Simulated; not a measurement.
# O, r2SCAN: a self-consistent calculation at fixed positions

Program: an electronic-structure code (development build), plane waves with its own PAW datasets. The system is an isolated atom, molecule or cluster in a periodic box.

## Input

Lengths are in Å, energies in eV and positions fractional. Keys for the starting density, mixing and convergence are left out.

```yaml
crystal:
  lattice:
    - [9.635279, 0.0, 0.0]
    - [0.0, 8.521991, 0.0]
    - [0.0, 0.0, 10.98863]
  atoms:
    - { symbol: O, position: [0.298337, 0.814602, 0.782817] }
kpoints:
  mp_grid: { grid: [1, 1, 1], shift: [0.0, 0.0, 0.0] }
magnetization:
  spin_polarized: false
scf:
  occupations: { method: fermi_dirac }
  lower_state_search: "off"
hamiltonian:
  pseudopotentials: { kind: paw }
  xc: r2scan
basis:
  ecutwfc: 500
```

## Result

- Free energy: -560.6442 eV per cell, -560.6442 eV per atom (its zero depends on the PAW datasets)
- Energy extrapolated to zero smearing: -560.4532 eV per cell
- Valence electrons: 6
- k-points at the start of the run: 1
- Spin: not polarised

Electrons near each atom are the smooth valence density's integral over a sphere (radii in Å: O 0.95). The spheres may overlap, only waves up to 11 Å⁻¹ are summed, and the values aren't ionic charges.

| Atom | Electrons |
|---|---|
| O 1 | 5.02 |

Long-wave Fourier components of the smooth valence density, as its integral over the cell times exp(-iG·r), in electrons:

| h k l | d, Å | Re | Im |
|---|---|---|---|
| 0 0 1 | 10.989 | 1.19 | 5.71 |
| 1 0 0 | 9.635 | -1.73 | -5.51 |
| 0 1 0 | 8.522 | 2.26 | 5.25 |
| 1 0 1 | 7.245 | 4.90 | -2.74 |
| 1 0 -1 | 7.245 | -5.59 | 0.55 |
| 0 1 1 | 6.734 | -4.55 | 3.19 |
| 0 1 -1 | 6.734 | 5.45 | -1.10 |
| 1 1 0 | 6.383 | 4.18 | -3.59 |
| 1 -1 0 | 6.383 | -5.48 | -0.56 |
| 1 1 1 | 5.520 | 4.25 | 3.26 |
| 1 1 -1 | 5.520 | -2.58 | -4.69 |
| 1 -1 1 | 5.520 | -0.56 | -5.33 |
| 1 -1 -1 | 5.520 | -1.63 | 5.11 |
| 0 0 2 | 5.494 | -4.90 | 2.15 |

This state isn't known to be the ground state.
